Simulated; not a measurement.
# GeAg2S4, r2SCAN: a self-consistent calculation at fixed positions

Program: an electronic-structure code (development build), plane waves with its own PAW datasets. The cell is a crystal's, with a point defect. It was generated, and needn't be a real material.

## Input

Lengths are in Å, energies in eV and positions fractional. Keys for the starting density, mixing and convergence are left out.

```yaml
crystal:
  lattice:
    - [-3.487079, 3.358474, 4.072695]
    - [3.424098, -3.563117, 4.193347]
    - [3.478734, 3.554772, -4.246988]
  atoms:
    - { symbol: Ge, position: [0.477974, 0.489439, 0.005116] }
    - { symbol: Ag, position: [0.741339, 0.23967, 0.491624] }
    - { symbol: Ag, position: [0.243646, 0.749643, 0.511858] }
    - { symbol: S, position: [0.550565, 0.521132, 0.360132] }
    - { symbol: S, position: [0.470554, 0.859039, 0.998878] }
    - { symbol: S, position: [0.170359, 0.149865, 0.612923] }
    - { symbol: S, position: [0.850758, 0.469012, 0.993249] }
kpoints:
  mp_grid: { grid: [4, 4, 4], shift: [0.0, 0.0, 0.0] }
magnetization:
  spin_polarized: false
scf:
  occupations: { method: fermi_dirac, width: 0.131 }
  lower_state_search: "off"
hamiltonian:
  pseudopotentials: { kind: paw }
  xc: r2scan
total_charge: 1
basis:
  ecutwfc: 500
```

## Result

- Free energy: -23137.1165 eV per cell, -3305.3024 eV per atom (its zero depends on the PAW datasets)
- Energy extrapolated to zero smearing: -23136.9289 eV per cell
- Valence electrons: 75
- k-points at the start of the run: 36
- Spin: not polarised

Electrons near each atom are the smooth valence density's integral over a sphere (radii in Å: Ge 1.40, Ag 1.40, S 1.32). The spheres may overlap, only waves up to 11 Å⁻¹ are summed, and the values aren't ionic charges.

| Atom | Electrons |
|---|---|
| Ge 1 | 13.27 |
| Ag 2 | 17.79 |
| Ag 3 | 17.77 |
| S 4 | 5.27 |
| S 5 | 5.07 |
| S 6 | 5.21 |
| S 7 | 5.04 |

Long-wave Fourier components of the smooth valence density, as its integral over the cell times exp(-iG·r), in electrons:

| h k l | d, Å | Re | Im |
|---|---|---|---|
| 0 1 -1 | 5.433 | -14.5 | -1.16 |
| 1 0 -1 | 5.337 | -17.8 | -2.03 |
| 0 1 0 | 5.256 | -14.2 | -1.20 |
| 1 0 0 | 5.172 | -15.8 | -1.38 |
| 1 -1 0 | 4.889 | -18.0 | -1.12 |
| 0 0 1 | 4.875 | -17.4 | -0.33 |
| 1 1 -1 | 4.129 | -24.5 | 0.53 |
| 1 -1 1 | 3.453 | 28.6 | 0.60 |
| 1 -1 -1 | 3.451 | 28.7 | 2.76 |
| 1 1 -2 | 3.225 | 33.5 | -3.56 |
| 0 2 -1 | 3.193 | 35.8 | 12.6 |
| 2 0 -1 | 3.117 | 36.3 | 14.7 |
| 1 1 0 | 3.081 | 33.9 | -4.31 |
| 0 1 -2 | 2.940 | -9.59 | 3.82 |

This state isn't known to be the ground state.
